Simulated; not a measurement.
# As2Mn2Sb7, PBE: a self-consistent calculation at fixed positions

Program: an electronic-structure code (development build), plane waves with its own PAW datasets. The cell is a known structure type with other elements put in, then strained and with its atoms displaced. It was generated, and needn't be a real material.

## Input

Lengths are in Å, energies in eV and positions fractional. Keys for the starting density, mixing and convergence are left out.

```yaml
crystal:
  lattice:
    - [4.400788, 5.594481, 0.034527]
    - [4.386172, -5.583221, -0.008576]
    - [1.359196, -0.021286, -6.222027]
  atoms:
    - { symbol: As, position: [0.786063, 0.759124, 0.383541] }
    - { symbol: As, position: [0.209778, 0.230836, 0.586723] }
    - { symbol: Mn, position: [0.693198, 0.321805, 0.004118] }
    - { symbol: Mn, position: [0.303618, 0.699195, 0.981085] }
    - { symbol: Sb, position: [0.610276, 0.590375, 0.714422] }
    - { symbol: Sb, position: [0.417876, 0.433947, 0.269459] }
    - { symbol: Sb, position: [0.01523, 0.996753, 0.51654] }
    - { symbol: Sb, position: [0.634097, 0.917497, 0.242768] }
    - { symbol: Sb, position: [0.061938, 0.425196, 0.783074] }
    - { symbol: Sb, position: [0.38458, 0.053852, 0.787018] }
    - { symbol: Sb, position: [0.947303, 0.608574, 0.216443] }
kpoints:
  mp_grid: { grid: [3, 3, 3], shift: [0.0, 0.0, 0.5] }
magnetization:
  spin_polarized: false
scf:
  occupations: { method: fermi_dirac }
  lower_state_search: "off"
hamiltonian:
  pseudopotentials: { kind: paw }
  xc: pbe
basis:
  ecutwfc: 420
```

## Result

- Free energy: -62880.1021 eV per cell, -5716.3729 eV per atom (its zero depends on the PAW datasets)
- Energy extrapolated to zero smearing: -62879.8691 eV per cell
- Valence electrons: 165
- k-points at the start of the run: 14
- Spin: not polarised

Electrons near each atom are the smooth valence density's integral over a sphere (radii in Å: As 1.40, Mn 1.40, Sb 1.40). The spheres may overlap, only waves up to 11 Å⁻¹ are summed, and the values aren't ionic charges.

| Atom | Electrons |
|---|---|
| As 1 | 15.91 |
| As 2 | 15.24 |
| Mn 3 | 14.17 |
| Mn 4 | 14.29 |
| Sb 5 | 13.20 |
| Sb 6 | 13.15 |
| Sb 7 | 13.72 |
| Sb 8 | 13.72 |
| Sb 9 | 13.20 |
| Sb 10 | 13.19 |
| Sb 11 | 13.55 |

Long-wave Fourier components of the smooth valence density, as its integral over the cell times exp(-iG·r), in electrons:

| h k l | d, Å | Re | Im |
|---|---|---|---|
| 1 0 0 | 6.825 | -5.37 | 1.04 |
| 0 1 0 | 6.798 | -16.0 | 7.36 |
| 0 0 1 | 6.226 | -2.64 | 0.07 |
| 1 -1 0 | 5.589 | 19.8 | -3.57 |
| 0 1 1 | 5.041 | 3.60 | 2.12 |
| 1 0 1 | 5.024 | 8.19 | 0.89 |
| 1 1 0 | 4.295 | -19.4 | -2.62 |
| 1 0 -1 | 4.267 | -45.2 | -0.97 |
| 0 1 -1 | 4.244 | -42.8 | -0.76 |
| 1 -1 -1 | 4.175 | -57.7 | 4.18 |
| 1 -1 1 | 4.143 | -53.3 | -7.78 |
| 1 1 1 | 3.945 | 56.8 | 2.58 |
| 2 -1 0 | 3.423 | 9.58 | 2.56 |
| 1 -2 0 | 3.413 | 12.6 | 0.35 |

This state isn't known to be the ground state.
